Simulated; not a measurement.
# ZnYF6Sr2, revPBE: a self-consistent calculation at fixed positions

Program: an electronic-structure code (development build), plane waves with its own PAW datasets. The cell is disordered. It was generated, and needn't be a real material.

## Input

Lengths are in Å, energies in eV and positions fractional. Keys for the starting density, mixing and convergence are left out.

```yaml
crystal:
  lattice:
    - [5.247747, -0.927244, -0.00193]
    - [-0.540132, 5.566494, 0.284083]
    - [-0.708474, 0.245977, 5.414993]
  atoms:
    - { symbol: Zn, position: [0.508609, 0.699515, 0.394004] }
    - { symbol: "Y", position: [0.180942, 0.29035, 0.108059] }
    - { symbol: F, position: [0.385704, 0.743315, 0.025191] }
    - { symbol: F, position: [0.100395, 0.777163, 0.139476] }
    - { symbol: F, position: [0.555234, 0.117945, 0.04767] }
    - { symbol: F, position: [0.637866, 0.567933, 0.926412] }
    - { symbol: F, position: [0.767006, 0.015577, 0.25769] }
    - { symbol: F, position: [0.306345, 0.426879, 0.636756] }
    - { symbol: Sr, position: [0.796705, 0.328737, 0.569973] }
    - { symbol: Sr, position: [0.177759, 0.922474, 0.637037] }
kpoints:
  mp_grid: { grid: [4, 4, 4], shift: [0.5, 0.0, 0.0] }
magnetization:
  spin_polarized: false
scf:
  occupations: { method: fermi_dirac }
  lower_state_search: "off"
hamiltonian:
  pseudopotentials: { kind: paw }
  xc: revpbe
basis:
  ecutwfc: 420
```

## Result

- Free energy: -19130.5949 eV per cell, -1913.0595 eV per atom (its zero depends on the PAW datasets)
- Energy extrapolated to zero smearing: -19130.5204 eV per cell
- Valence electrons: 85
- k-points at the start of the run: 32
- Spin: not polarised

Electrons near each atom are the smooth valence density's integral over a sphere (radii in Å: Zn 1.40, Y 1.40, F 0.96, Sr 1.40). The spheres may overlap, only waves up to 11 Å⁻¹ are summed, and the values aren't ionic charges.

| Atom | Electrons |
|---|---|
| Zn 1 | 11.39 |
| Y 2 | 8.73 |
| F 3 | 6.77 |
| F 4 | 6.68 |
| F 5 | 6.72 |
| F 6 | 6.64 |
| F 7 | 6.75 |
| F 8 | 6.69 |
| Sr 9 | 8.08 |
| Sr 10 | 8.06 |

Long-wave Fourier components of the smooth valence density, as its integral over the cell times exp(-iG·r), in electrons:

| h k l | d, Å | Re | Im |
|---|---|---|---|
| 0 0 1 | 5.401 | 5.05 | -9.50 |
| 0 1 0 | 5.380 | -2.02 | 6.88 |
| 1 0 0 | 5.102 | -13.5 | -6.66 |
| 1 -1 0 | 4.295 | 0.69 | 10.6 |
| 0 1 1 | 3.962 | 9.46 | -8.27 |
| 1 0 -1 | 3.935 | -6.29 | -4.84 |
| 0 1 -1 | 3.677 | -3.25 | 9.95 |
| 1 -1 -1 | 3.645 | -14.7 | -7.61 |
| 1 0 1 | 3.518 | 0.96 | -1.73 |
| 1 1 0 | 3.302 | 12.1 | -5.60 |
| 1 -1 1 | 3.135 | 8.01 | -3.13 |
| 1 1 -1 | 2.851 | -10.5 | 2.83 |
| 1 1 1 | 2.785 | 0.11 | 6.44 |
| 0 0 2 | 2.700 | 10.5 | -13.7 |

This state isn't known to be the ground state.
